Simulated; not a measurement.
# Sm2V2O8, PBE: a self-consistent calculation at fixed positions

Program: an electronic-structure code (development build), plane waves with its own PAW datasets. The cell matches entry 1527826 of the Crystallography Open Database, at 1.042 times its volume per atom.

## Input

Lengths are in Å, energies in eV and positions fractional. Keys for the starting density, mixing and convergence are left out.

```yaml
crystal:
  lattice:
    - [-3.670004, 3.670004, 3.223926]
    - [3.670004, -3.670004, 3.223926]
    - [3.670004, 3.670004, -3.223926]
  atoms:
    - { symbol: Sm, position: [0.0, 0.0, 0.0] }
    - { symbol: Sm, position: [0.75, 0.25, 0.5] }
    - { symbol: V, position: [0.5, 0.5, 0.0] }
    - { symbol: V, position: [0.25, 0.75, 0.5] }
    - { symbol: O, position: [0.54, 0.35, 0.19] }
    - { symbol: O, position: [0.1, 0.41, 0.31] }
    - { symbol: O, position: [0.16, 0.35, 0.81] }
    - { symbol: O, position: [0.1, 0.79, 0.69] }
    - { symbol: O, position: [0.21, 0.9, 0.31] }
    - { symbol: O, position: [0.65, 0.46, 0.81] }
    - { symbol: O, position: [0.59, 0.9, 0.69] }
    - { symbol: O, position: [0.65, 0.84, 0.19] }
kpoints:
  mp_grid: { grid: [4, 4, 4], shift: [0.5, 0.5, 0.5] }
magnetization:
  spin_polarized: false
scf:
  occupations: { method: fermi_dirac }
  lower_state_search: "off"
hamiltonian:
  pseudopotentials: { kind: paw }
  xc: pbe
basis:
  ecutwfc: 420
```

## Result

- Free energy: -26858.9628 eV per cell, -2238.2469 eV per atom (its zero depends on the PAW datasets)
- Energy extrapolated to zero smearing: -26858.1484 eV per cell
- Valence electrons: 106
- k-points at the start of the run: 11
- Spin: not polarised

Electrons near each atom are the smooth valence density's integral over a sphere (radii in Å: Sm 1.40, V 1.40, O 0.95). The spheres may overlap, only waves up to 11 Å⁻¹ are summed, and the values aren't ionic charges.

| Atom | Electrons |
|---|---|
| Sm 1 | 13.57 |
| Sm 2 | 13.57 |
| V 3 | 15.05 |
| V 4 | 15.05 |
| O 5 | 5.72 |
| O 6 | 5.72 |
| O 7 | 5.72 |
| O 8 | 5.72 |
| O 9 | 5.72 |
| O 10 | 5.72 |
| O 11 | 5.72 |
| O 12 | 5.72 |

Long-wave Fourier components of the smooth valence density, as its integral over the cell times exp(-iG·r), in electrons:

| h k l | d, Å | Re | Im |
|---|---|---|---|
| 0 1 0 | 4.844 | -1.67 | 1.67 |
| 0 1 -1 | 4.844 | -1.67 | -1.67 |
| 1 0 0 | 4.844 | -1.67 | -1.67 |
| 1 0 -1 | 4.844 | -1.67 | 1.67 |
| 1 -1 1 | 3.670 | 44.1 | 0.00 |
| 1 -1 -1 | 3.670 | 44.1 | 0.00 |
| 1 -2 0 | 2.925 | -5.58 | 5.58 |
| 0 1 1 | 2.925 | -5.58 | -5.58 |
| 0 1 -2 | 2.925 | -5.58 | 5.58 |
| 1 0 1 | 2.925 | -5.58 | 5.58 |
| 1 0 -2 | 2.925 | -5.58 | -5.58 |
| 1 -2 1 | 2.925 | -5.58 | -5.58 |
| 2 -1 0 | 2.925 | -5.58 | 5.58 |
| 2 -1 -1 | 2.925 | -5.58 | -5.58 |

This state isn't known to be the ground state.
